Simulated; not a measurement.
# GdMn12, PBE: a self-consistent calculation at fixed positions

Program: an electronic-structure code (development build), plane waves with its own PAW datasets. The cell is a slab in vacuum. It was generated, and needn't be a real material.

## Input

Lengths are in Å, energies in eV and positions fractional. Keys for the starting density, mixing and convergence are left out.

```yaml
crystal:
  lattice:
    - [4.721241, 0.0, 0.0]
    - [-2.164265, -6.162658, 0.0]
    - [0.0, 0.0, 17.71784]
  atoms:
    - { symbol: Gd, position: [0.468743, 0.013115, 0.289471] }
    - { symbol: Mn, position: [0.155498, 0.350305, 0.083132] }
    - { symbol: Mn, position: [0.668684, 0.351995, 0.173174] }
    - { symbol: Mn, position: [0.267688, 0.665527, 0.173211] }
    - { symbol: Mn, position: [0.789506, 0.661098, 0.089643] }
    - { symbol: Mn, position: [0.862072, 0.819075, 0.22012] }
    - { symbol: Mn, position: [0.326281, 0.776952, 0.033929] }
    - { symbol: Mn, position: [0.555002, 0.215158, 0.044303] }
    - { symbol: Mn, position: [0.086526, 0.242339, 0.235759] }
    - { symbol: Mn, position: [0.935411, 0.480672, 0.300799] }
    - { symbol: Mn, position: [0.685943, 0.992942, 0.131065] }
    - { symbol: Mn, position: [0.495384, 0.553355, 0.303025] }
    - { symbol: Mn, position: [0.143292, 0.02318, 0.122427] }
kpoints:
  mp_grid: { grid: [4, 3, 1], shift: [0.5, 0.5, 0.0] }
magnetization:
  spin_polarized: false
scf:
  occupations: { method: fermi_dirac }
  lower_state_search: "off"
hamiltonian:
  pseudopotentials: { kind: paw }
  xc: pbe
basis:
  ecutwfc: 420
```

## Result

- Free energy: -56098.2613 eV per cell, -4315.2509 eV per atom (its zero depends on the PAW datasets)
- Energy extrapolated to zero smearing: -56097.4248 eV per cell
- Valence electrons: 198
- k-points at the start of the run: 6
- Spin: not polarised

Electrons near each atom are the smooth valence density's integral over a sphere (radii in Å: Gd 1.40, Mn 1.40). The spheres may overlap, only waves up to 11 Å⁻¹ are summed, and the values aren't ionic charges.

| Atom | Electrons |
|---|---|
| Gd 1 | 15.92 |
| Mn 2 | 14.56 |
| Mn 3 | 14.63 |
| Mn 4 | 14.57 |
| Mn 5 | 14.56 |
| Mn 6 | 14.89 |
| Mn 7 | 14.29 |
| Mn 8 | 14.53 |
| Mn 9 | 14.73 |
| Mn 10 | 14.62 |
| Mn 11 | 15.31 |
| Mn 12 | 14.47 |
| Mn 13 | 15.31 |

Long-wave Fourier components of the smooth valence density, as its integral over the cell times exp(-iG·r), in electrons:

| h k l | d, Å | Re | Im |
|---|---|---|---|
| 0 0 1 | 17.718 | 78.9 | -144 |
| 0 0 2 | 8.859 | -43.3 | -73.4 |
| 0 1 0 | 6.163 | -2.57 | 0.40 |
| 0 0 3 | 5.906 | -6.39 | -9.21 |
| 0 1 1 | 5.821 | 9.47 | 4.67 |
| 0 1 -1 | 5.821 | 10.0 | -3.93 |
| 0 1 2 | 5.059 | 6.50 | -13.7 |
| 0 1 -2 | 5.059 | 7.03 | 14.8 |
| 1 0 0 | 4.455 | -7.40 | 0.15 |
| 0 0 4 | 4.429 | 1.02 | -39.4 |
| 1 -1 0 | 4.361 | -10.0 | -0.48 |
| 1 0 1 | 4.320 | 1.83 | -5.59 |
| 1 0 -1 | 4.320 | -8.28 | -4.22 |
| 0 1 3 | 4.264 | -14.3 | -7.30 |

This state isn't known to be the ground state.
